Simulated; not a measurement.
# PtK2Br6, r2SCAN: a self-consistent calculation at fixed positions

Program: an electronic-structure code (development build), plane waves with its own PAW datasets. The cell is strained, with displaced atoms. It was generated, and needn't be a real material.

## Input

Lengths are in Å, energies in eV and positions fractional. Keys for the starting density, mixing and convergence are left out.

```yaml
crystal:
  lattice:
    - [0.001736, 5.020936, 5.025599]
    - [5.017528, -0.002334, 5.02967]
    - [5.016831, 5.024309, -0.001637]
  atoms:
    - { symbol: Pt, position: [0.990905, 0.003294, 0.000411] }
    - { symbol: K, position: [0.250936, 0.242032, 0.260619] }
    - { symbol: K, position: [0.746333, 0.751118, 0.752878] }
    - { symbol: Br, position: [0.759723, 0.232446, 0.238451] }
    - { symbol: Br, position: [0.235262, 0.754391, 0.236983] }
    - { symbol: Br, position: [0.242939, 0.768282, 0.750755] }
    - { symbol: Br, position: [0.763373, 0.23632, 0.762599] }
    - { symbol: Br, position: [0.235167, 0.252451, 0.756836] }
    - { symbol: Br, position: [0.750667, 0.766477, 0.247897] }
kpoints:
  mp_grid: { grid: [3, 3, 3], shift: [0.5, 0.0, 0.5] }
magnetization:
  spin_polarized: false
scf:
  occupations: { method: cold, width: 0.1917 }
  lower_state_search: "off"
hamiltonian:
  pseudopotentials: { kind: paw }
  xc: r2scan
basis:
  ecutwfc: 500
```

## Result

- Free energy: -32388.8313 eV per cell, -3598.7590 eV per atom (its zero depends on the PAW datasets)
- Energy extrapolated to zero smearing: -32388.8313 eV per cell
- Valence electrons: 78
- k-points at the start of the run: 14
- Spin: not polarised

Electrons near each atom are the smooth valence density's integral over a sphere (radii in Å: Pt 1.40, K 1.40, Br 1.40). The spheres may overlap, only waves up to 11 Å⁻¹ are summed, and the values aren't ionic charges.

| Atom | Electrons |
|---|---|
| Pt 1 | 17.33 |
| K 2 | 7.80 |
| K 3 | 7.80 |
| Br 4 | 6.23 |
| Br 5 | 6.18 |
| Br 6 | 6.17 |
| Br 7 | 6.24 |
| Br 8 | 6.13 |
| Br 9 | 6.18 |

Long-wave Fourier components of the smooth valence density, as the integral over the cell of the density times exp(-iG·r), in electrons:

| h k l | d, Å | Re | Im |
|---|---|---|---|
| 0 1 0 | 5.803 | 18.2 | -0.31 |
| 0 0 1 | 5.801 | 16.7 | 0.00 |
| 1 1 1 | 5.799 | 18.6 | 0.55 |
| 1 0 0 | 5.796 | 17.3 | 0.86 |
| 1 1 0 | 5.029 | 10.9 | 0.51 |
| 1 0 1 | 5.024 | 11.0 | 1.79 |
| 0 1 1 | 5.016 | 11.0 | -0.82 |
| 0 1 -1 | 3.556 | 16.1 | 0.38 |
| 1 2 1 | 3.552 | 16.3 | 1.25 |
| 2 1 1 | 3.552 | 16.2 | 0.79 |
| 1 0 -1 | 3.550 | 16.1 | 1.22 |
| 1 1 2 | 3.550 | 16.3 | -1.26 |
| 1 -1 0 | 3.549 | 16.2 | 1.80 |
| 1 2 0 | 3.033 | 10.8 | 0.22 |

This state isn't known to be the ground state.
